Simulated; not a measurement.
# Ba7F16, r2SCAN: a self-consistent calculation at fixed positions

Program: an electronic-structure code (development build), plane waves with its own PAW datasets. The cell is a crystal's, with a point defect. It was generated, and needn't be a real material.

## Input

Lengths are in Å, energies in eV and positions fractional. Keys for the starting density, mixing and convergence are left out.

```yaml
crystal:
  lattice:
    - [0.0, 6.26700242, 6.26700242]
    - [6.26700242, 0.0, 6.26700242]
    - [6.26700242, 6.26700242, 0.0]
  atoms:
    - { symbol: Ba, position: [0.0, 0.0, 0.5] }
    - { symbol: Ba, position: [0.0, 0.5, 0.0] }
    - { symbol: Ba, position: [0.0, 0.5, 0.5] }
    - { symbol: Ba, position: [0.5, 0.0, 0.0] }
    - { symbol: Ba, position: [0.5, 0.0, 0.5] }
    - { symbol: Ba, position: [0.5, 0.5, 0.0] }
    - { symbol: Ba, position: [0.5, 0.5, 0.5] }
    - { symbol: F, position: [0.129759861, 0.129759861, 0.129759861], spin: 0.125 }
    - { symbol: F, position: [0.129759861, 0.129759861, 0.610720418], spin: 0.125 }
    - { symbol: F, position: [0.129759861, 0.610720418, 0.129759861], spin: 0.125 }
    - { symbol: F, position: [0.125, 0.625, 0.625] }
    - { symbol: F, position: [0.610720418, 0.129759861, 0.129759861], spin: 0.125 }
    - { symbol: F, position: [0.625, 0.125, 0.625] }
    - { symbol: F, position: [0.625, 0.625, 0.125] }
    - { symbol: F, position: [0.625, 0.625, 0.625] }
    - { symbol: F, position: [0.375, 0.375, 0.375] }
    - { symbol: F, position: [0.375, 0.375, 0.875] }
    - { symbol: F, position: [0.375, 0.875, 0.375] }
    - { symbol: F, position: [0.389279582, 0.870240139, 0.870240139], spin: 0.125 }
    - { symbol: F, position: [0.875, 0.375, 0.375] }
    - { symbol: F, position: [0.870240139, 0.389279582, 0.870240139], spin: 0.125 }
    - { symbol: F, position: [0.870240139, 0.870240139, 0.389279582], spin: 0.125 }
    - { symbol: F, position: [0.870240139, 0.870240139, 0.870240139], spin: 0.125 }
kpoints:
  mp_grid: { grid: [3, 3, 3], shift: [0.0, 0.0, 0.0] }
magnetization:
  spin_polarized: true
scf:
  occupations: { method: gaussian, width: 0.0147 }
hamiltonian:
  pseudopotentials: { kind: paw }
  xc: r2scan
basis:
  ecutwfc: 500
total_charge: -1
```

## Result

- Free energy: -54744.8741 eV per cell, -2380.2119 eV per atom (its zero depends on the PAW datasets)
- Energy extrapolated to zero smearing: -54744.8737 eV per cell
- Valence electrons: 183
- k-points at the start of the run: 4
- Spin: collinear
- Total spin moment of the cell: about 1.0 μB

Electrons near each atom are the smooth valence density's integral over a sphere (radii in Å: Ba 1.40, F 0.96). The spheres may overlap, only waves up to 11 Å⁻¹ are summed, and the values aren't ionic charges. The spin moments are the program's own, from other spheres that don't overlap.

| Atom | Electrons | Spin moment, μB |
|---|---|---|
| Ba 1 | 7.35 | 0.00 |
| Ba 2 | 7.35 | 0.00 |
| Ba 3 | 7.35 | 0.00 |
| Ba 4 | 7.35 | 0.00 |
| Ba 5 | 7.35 | 0.00 |
| Ba 6 | 7.35 | 0.00 |
| Ba 7 | 7.35 | 0.00 |
| F 8 | 6.67 | 0.13 |
| F 9 | 6.67 | 0.13 |
| F 10 | 6.67 | 0.13 |
| F 11 | 6.73 | 0.00 |
| F 12 | 6.67 | 0.13 |
| F 13 | 6.73 | 0.00 |
| F 14 | 6.73 | 0.00 |
| F 15 | 6.73 | 0.00 |
| F 16 | 6.73 | 0.00 |
| F 17 | 6.73 | 0.00 |
| F 18 | 6.73 | 0.00 |
| F 19 | 6.67 | 0.13 |
| F 20 | 6.73 | 0.00 |
| F 21 | 6.67 | 0.13 |
| F 22 | 6.67 | 0.13 |
| F 23 | 6.67 | 0.13 |

Long-wave Fourier components of the smooth valence density, as its integral over the cell times exp(-iG·r), in electrons:

| h k l | d, Å | Re | Im |
|---|---|---|---|
| 0 1 0 | 7.237 | -9.47 | 0.00 |
| 1 0 0 | 7.237 | -9.47 | 0.00 |
| 0 0 1 | 7.237 | -9.47 | 0.00 |
| 1 1 1 | 7.237 | -9.47 | 0.00 |
| 0 1 1 | 6.267 | -10.5 | 0.00 |
| 1 0 1 | 6.267 | -10.5 | 0.00 |
| 1 1 0 | 6.267 | -10.5 | 0.00 |
| 1 -1 0 | 4.431 | -5.52 | 0.00 |
| 0 1 -1 | 4.431 | -5.52 | 0.00 |
| 1 0 -1 | 4.431 | -5.52 | 0.00 |
| 1 2 1 | 4.431 | -5.52 | 0.00 |
| 2 1 1 | 4.431 | -5.52 | 0.00 |
| 1 1 2 | 4.431 | -5.52 | 0.00 |
| 1 -1 1 | 3.779 | -5.13 | 0.00 |

This state isn't known to be the ground state.
